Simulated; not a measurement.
# O6Tl6F2C2, r2SCAN: a self-consistent calculation at fixed positions

Program: an electronic-structure code (development build), plane waves with its own PAW datasets. The cell is strained, with displaced atoms. It was generated, and needn't be a real material.

## Input

Lengths are in Å, energies in eV and positions fractional. Keys for the starting density, mixing and convergence are left out.

```yaml
crystal:
  lattice:
    - [3.818059, 6.291172, -0.028228]
    - [-3.696606, 6.280408, -0.030632]
    - [0.001942, -0.02786, 5.958565]
  atoms:
    - { symbol: O, position: [0.679987, 0.499618, 0.242133] }
    - { symbol: O, position: [0.320848, 0.516932, 0.753785] }
    - { symbol: O, position: [0.812724, 0.175449, 0.236252] }
    - { symbol: O, position: [0.16412, 0.844348, 0.759002] }
    - { symbol: O, position: [0.013975, 0.30547, 0.260706] }
    - { symbol: O, position: [0.991884, 0.704494, 0.747678] }
    - { symbol: Tl, position: [0.251116, 0.910312, 0.243902] }
    - { symbol: Tl, position: [0.745867, 0.082911, 0.731276] }
    - { symbol: Tl, position: [0.838568, 0.752356, 0.249394] }
    - { symbol: Tl, position: [0.162476, 0.249787, 0.744453] }
    - { symbol: F, position: [0.509188, 0.986538, 0.006972] }
    - { symbol: F, position: [0.505789, 0.002586, 0.501155] }
    - { symbol: C, position: [0.818261, 0.339726, 0.253239] }
    - { symbol: C, position: [0.158955, 0.677207, 0.748392] }
    - { symbol: Tl, position: [0.412811, 0.352685, 0.257875] }
    - { symbol: Tl, position: [0.578847, 0.667621, 0.739393] }
kpoints:
  mp_grid: { grid: [3, 3, 3], shift: [0.5, 0.5, 0.0] }
magnetization:
  spin_polarized: false
scf:
  occupations: { method: fermi_dirac }
  lower_state_search: "off"
hamiltonian:
  pseudopotentials: { kind: paw }
  xc: r2scan
basis:
  ecutwfc: 500
```

## Result

- Free energy: -74283.7320 eV per cell, -4642.7333 eV per atom (its zero depends on the PAW datasets)
- Energy extrapolated to zero smearing: -74283.7320 eV per cell
- Valence electrons: 136
- k-points at the start of the run: 14
- Spin: not polarised

Electrons near each atom are the smooth valence density's integral over a sphere (radii in Å: O 0.95, Tl 1.40, F 0.96, C 1.06). The spheres may overlap, only waves up to 11 Å⁻¹ are summed, and the values aren't ionic charges.

| Atom | Electrons |
|---|---|
| O 1 | 6.24 |
| O 2 | 6.09 |
| O 3 | 6.08 |
| O 4 | 6.06 |
| O 5 | 5.89 |
| O 6 | 6.22 |
| Tl 7 | 11.15 |
| Tl 8 | 11.17 |
| Tl 9 | 11.15 |
| Tl 10 | 11.13 |
| F 11 | 6.68 |
| F 12 | 6.69 |
| C 13 | 6.83 |
| C 14 | 7.18 |
| Tl 15 | 11.15 |
| Tl 16 | 11.15 |

Long-wave Fourier components of the smooth valence density, as its integral over the cell times exp(-iG·r), in electrons:

| h k l | d, Å | Re | Im |
|---|---|---|---|
| 1 0 0 | 6.482 | -6.41 | 0.45 |
| 0 1 0 | 6.418 | 7.97 | 2.10 |
| 1 1 0 | 6.285 | -3.60 | 0.75 |
| 0 0 1 | 5.958 | -1.77 | -0.28 |
| 1 0 -1 | 4.396 | -10.6 | -1.54 |
| 0 1 -1 | 4.379 | 12.0 | -0.26 |
| 1 0 1 | 4.377 | 11.6 | -0.02 |
| 0 1 1 | 4.355 | -11.7 | 3.64 |
| 1 1 -1 | 4.345 | 11.6 | -1.13 |
| 1 1 1 | 4.304 | -9.71 | -1.33 |
| 1 -1 0 | 3.757 | -0.63 | 1.35 |
| 2 1 0 | 3.677 | 0.17 | -0.52 |
| 1 2 0 | 3.643 | -5.05 | 0.36 |
| 2 0 0 | 3.241 | -7.13 | -2.41 |

This state isn't known to be the ground state.
